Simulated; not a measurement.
# F5TiK2, r2SCAN +U: a self-consistent calculation at fixed positions

Program: an electronic-structure code (development build), plane waves with its own PAW datasets. The cell is a crystal's, with a point defect. It was generated, and needn't be a real material.

## Input

Lengths are in Å, energies in eV and positions fractional. Keys for the starting density, mixing and convergence are left out.

```yaml
crystal:
  lattice:
    - [5.945705, 0.03299, -0.022069]
    - [-2.944282, 4.817943, 0.016543]
    - [-0.017979, 0.005183, 4.618972]
  atoms:
    - { symbol: F, position: [0.186597, 0.28964, 0.258595] }
    - { symbol: F, position: [0.687654, 0.828563, 0.262258] }
    - { symbol: F, position: [0.793561, 0.156964, 0.759875] }
    - { symbol: F, position: [0.379043, 0.160039, 0.756644] }
    - { symbol: F, position: [0.855266, 0.689656, 0.764106] }
    - { symbol: Ti, position: [0.013089, 0.989459, 0.002217] }
    - { symbol: K, position: [0.352589, 0.664009, 0.725657] }
    - { symbol: K, position: [0.64841, 0.326828, 0.277642] }
kpoints:
  mp_grid: { grid: [4, 4, 4], shift: [0.0, 0.5, 0.0] }
magnetization:
  spin_polarized: true
scf:
  occupations: { method: gaussian, width: 0.0204 }
hamiltonian:
  pseudopotentials: { kind: paw }
  xc: r2scan
  hubbard:
    projectors: all-electron-ortho-atomic
    sites: [{ species: Ti, l: d, u_eff: 3.03 }]
basis:
  ecutwfc: 500
```

## Result

- Free energy: -9646.9254 eV per cell, -1205.8657 eV per atom (its zero depends on the PAW datasets)
- Energy extrapolated to zero smearing: -9646.9254 eV per cell
- Valence electrons: 65
- k-points at the start of the run: 32
- Spin: collinear
- Total spin moment of the cell: about 1.0 μB

Electrons near each atom are the smooth valence density's integral over a sphere (radii in Å: F 0.96, Ti 1.40, K 1.40). The spheres may overlap, only waves up to 11 Å⁻¹ are summed, and the values aren't ionic charges. The spin moments are the program's own, from other spheres that don't overlap.

| Atom | Electrons | Spin moment, μB |
|---|---|---|
| F 1 | 6.76 | -0.01 |
| F 2 | 6.73 | 0.01 |
| F 3 | 6.69 | 0.00 |
| F 4 | 6.71 | 0.01 |
| F 5 | 6.77 | -0.02 |
| Ti 6 | 11.26 | 0.66 |
| K 7 | 7.83 | 0.00 |
| K 8 | 7.85 | 0.00 |

Eigenvalues of the Hubbard occupation matrices (spin up; spin down):

- Ti 6 3d: 0.10 0.11 0.12 0.22 0.99; 0.05 0.09 0.10 0.11 0.20

Long-wave Fourier components of the smooth valence density, as its integral over the cell times exp(-iG·r), in electrons:

| h k l | d, Å | Re | Im |
|---|---|---|---|
| 1 0 0 | 5.090 | 1.98 | 6.47 |
| 1 -1 0 | 5.039 | 13.4 | 0.85 |
| 0 1 0 | 4.834 | 8.73 | -5.26 |
| 0 0 1 | 4.619 | 7.26 | 6.53 |
| 1 0 -1 | 3.430 | 6.24 | -1.05 |
| 1 -1 -1 | 3.418 | 3.56 | 6.05 |
| 1 0 1 | 3.412 | 11.9 | 0.60 |
| 1 -1 1 | 3.392 | 12.4 | -10.1 |
| 0 1 1 | 3.343 | 2.91 | 3.05 |
| 0 1 -1 | 3.336 | 14.1 | -2.08 |
| 2 -1 0 | 2.973 | 12.1 | -3.00 |
| 1 1 0 | 2.847 | 0.39 | 4.34 |
| 1 -2 0 | 2.820 | 11.7 | -3.16 |
| 2 0 0 | 2.545 | -8.56 | 4.41 |

This state isn't known to be the ground state.
